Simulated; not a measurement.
# S8Zn2Sc4, PBE: a self-consistent calculation at fixed positions

Program: an electronic-structure code (development build), plane waves with its own PAW datasets. The cell is disordered. It was generated, and needn't be a real material.

## Input

Lengths are in Å, energies in eV and positions fractional. Keys for the starting density, mixing and convergence are left out.

```yaml
crystal:
  lattice:
    - [6.972893, -1.300699, 1.438104]
    - [0.034801, 7.489716, 0.335968]
    - [0.544803, 1.277876, 6.51123]
  atoms:
    - { symbol: S, position: [0.212414, 0.94993, 0.607734] }
    - { symbol: S, position: [0.431388, 0.527453, 0.083392] }
    - { symbol: S, position: [0.634273, 0.858203, 0.013926] }
    - { symbol: S, position: [0.703237, 0.990057, 0.604917] }
    - { symbol: S, position: [0.803565, 0.825185, 0.312609] }
    - { symbol: S, position: [0.188555, 0.677555, 0.29498] }
    - { symbol: S, position: [0.363204, 0.020449, 0.929881] }
    - { symbol: S, position: [0.381996, 0.299008, 0.454983] }
    - { symbol: Zn, position: [0.994036, 0.658228, 0.947669] }
    - { symbol: Zn, position: [0.029551, 0.196599, 0.749367] }
    - { symbol: Sc, position: [0.097863, 0.187577, 0.217805] }
    - { symbol: Sc, position: [0.40864, 0.630331, 0.629465] }
    - { symbol: Sc, position: [0.672643, 0.239959, 0.086916] }
    - { symbol: Sc, position: [0.788002, 0.414399, 0.490903] }
kpoints:
  mp_grid: { grid: [3, 3, 3], shift: [0.0, 0.0, 0.0] }
magnetization:
  spin_polarized: false
scf:
  occupations: { method: fermi_dirac }
  lower_state_search: "off"
hamiltonian:
  pseudopotentials: { kind: paw }
  xc: pbe
basis:
  ecutwfc: 420
```

## Result

- Free energy: -22398.8145 eV per cell, -1599.9153 eV per atom (its zero depends on the PAW datasets)
- Energy extrapolated to zero smearing: -22398.6228 eV per cell
- Valence electrons: 116
- k-points at the start of the run: 14
- Spin: not polarised

Electrons near each atom are the smooth valence density's integral over a sphere (radii in Å: S 1.32, Zn 1.40, Sc 1.40). The spheres may overlap, only waves up to 11 Å⁻¹ are summed, and the values aren't ionic charges.

| Atom | Electrons |
|---|---|
| S 1 | 5.11 |
| S 2 | 5.15 |
| S 3 | 5.08 |
| S 4 | 5.08 |
| S 5 | 5.10 |
| S 6 | 5.04 |
| S 7 | 5.03 |
| S 8 | 5.19 |
| Zn 9 | 10.83 |
| Zn 10 | 10.96 |
| Sc 11 | 9.19 |
| Sc 12 | 9.17 |
| Sc 13 | 9.21 |
| Sc 14 | 9.24 |

Long-wave Fourier components of the smooth valence density, as its integral over the cell times exp(-iG·r), in electrons:

| h k l | d, Å | Re | Im |
|---|---|---|---|
| 0 1 0 | 7.080 | -1.00 | -7.06 |
| 1 0 0 | 6.830 | 7.69 | -0.27 |
| 0 0 1 | 6.192 | 2.30 | 1.26 |
| 1 -1 0 | 5.622 | -0.92 | 5.44 |
| 0 1 1 | 5.513 | 0.61 | 7.38 |
| 1 0 1 | 5.439 | 8.54 | 3.98 |
| 1 1 1 | 4.455 | 1.21 | 12.4 |
| 1 1 0 | 4.422 | 6.79 | -6.80 |
| 1 -1 1 | 4.184 | -12.2 | -7.37 |
| 1 -1 -1 | 4.142 | -0.03 | -2.96 |
| 0 1 -1 | 4.111 | 7.22 | -0.49 |
| 1 0 -1 | 4.041 | -0.12 | -0.89 |
| 0 2 1 | 3.544 | -1.66 | -5.94 |
| 0 2 0 | 3.540 | -15.0 | -15.1 |

This state isn't known to be the ground state.
